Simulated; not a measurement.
# Dy2PO4, a composed functional: a self-consistent calculation at fixed positions

Program: an electronic-structure code (development build), plane waves with its own PAW datasets. The system is an isolated atom, molecule or cluster in a periodic box.

## Input

Lengths are in Å, energies in eV and positions fractional. Keys for the starting density, mixing and convergence are left out.

```yaml
crystal:
  lattice:
    - [15.438678, 0.0, 0.0]
    - [0.0, 15.438678, 0.0]
    - [0.0, 0.0, 15.438678]
  atoms:
    - { symbol: Dy, position: [0.5, 0.5, 0.31511787], spin: 5 }
    - { symbol: P, position: [0.5, 0.5, 0.5] }
    - { symbol: O, position: [0.5, 0.426425289, 0.441281435] }
    - { symbol: O, position: [0.5, 0.573574711, 0.441281435] }
    - { symbol: O, position: [0.573574711, 0.5, 0.558718565] }
    - { symbol: O, position: [0.426425289, 0.5, 0.558718565] }
    - { symbol: Dy, position: [0.5, 0.5, 0.68488213], spin: 5 }
kpoints:
  mp_grid: { grid: [1, 1, 1], shift: [0.0, 0.0, 0.0] }
magnetization:
  spin_polarized: true
scf:
  occupations: { method: gaussian, width: 0.0756 }
hamiltonian:
  pseudopotentials: { kind: paw }
  xc:
    exchange: { pbe: { weight: 1.0, kappa: 1.257, mu: 0.2716 } }
    correlation: pbe
total_charge: 1
basis:
  ecutwfc: 420
```

## Result

- Free energy: -24419.1990 eV per cell, -3488.4570 eV per atom (its zero depends on the PAW datasets)
- Energy extrapolated to zero smearing: -24419.1718 eV per cell
- Valence electrons: 68
- k-points at the start of the run: 1 (the crystal's symmetry wasn't imposed)
- Spin: collinear
- Total spin moment of the cell: about 8.8 μB

Electrons near each atom are the smooth valence density's integral over a sphere (radii in Å: Dy 1.40, P 1.39, O 0.95). The spheres may overlap, only waves up to 11 Å⁻¹ are summed, and the values aren't ionic charges. The spin moments are the program's own, from other spheres that don't overlap.

| Atom | Electrons | Spin moment, μB |
|---|---|---|
| Dy 1 | 17.88 | 4.14 |
| P 2 | 11.85 | 0.00 |
| O 3 | 6.00 | 0.00 |
| O 4 | 6.00 | 0.00 |
| O 5 | 6.00 | 0.00 |
| O 6 | 6.00 | 0.00 |
| Dy 7 | 17.88 | 4.14 |

Long-wave Fourier components of the smooth valence density, as its integral over the cell times exp(-iG·r), in electrons:

| h k l | d, Å | Re | Im |
|---|---|---|---|
| 0 0 1 | 15.439 | -42.8 | 0.00 |
| 0 1 0 | 15.439 | -65.5 | 0.00 |
| 1 0 0 | 15.439 | -65.5 | 0.00 |
| 0 1 1 | 10.917 | 40.8 | -0.50 |
| 0 1 -1 | 10.917 | 40.8 | 0.50 |
| 1 0 1 | 10.917 | 40.8 | 0.50 |
| 1 0 -1 | 10.917 | 40.8 | -0.50 |
| 1 1 0 | 10.917 | 63.0 | 0.00 |
| 1 -1 0 | 10.917 | 63.0 | 0.00 |
| 1 1 1 | 8.914 | -38.9 | 0.00 |
| 1 1 -1 | 8.914 | -38.9 | 0.00 |
| 1 -1 1 | 8.914 | -38.9 | 0.00 |
| 1 -1 -1 | 8.914 | -38.9 | 0.00 |
| 0 0 2 | 7.719 | -2.06 | 0.00 |

This state isn't known to be the ground state.
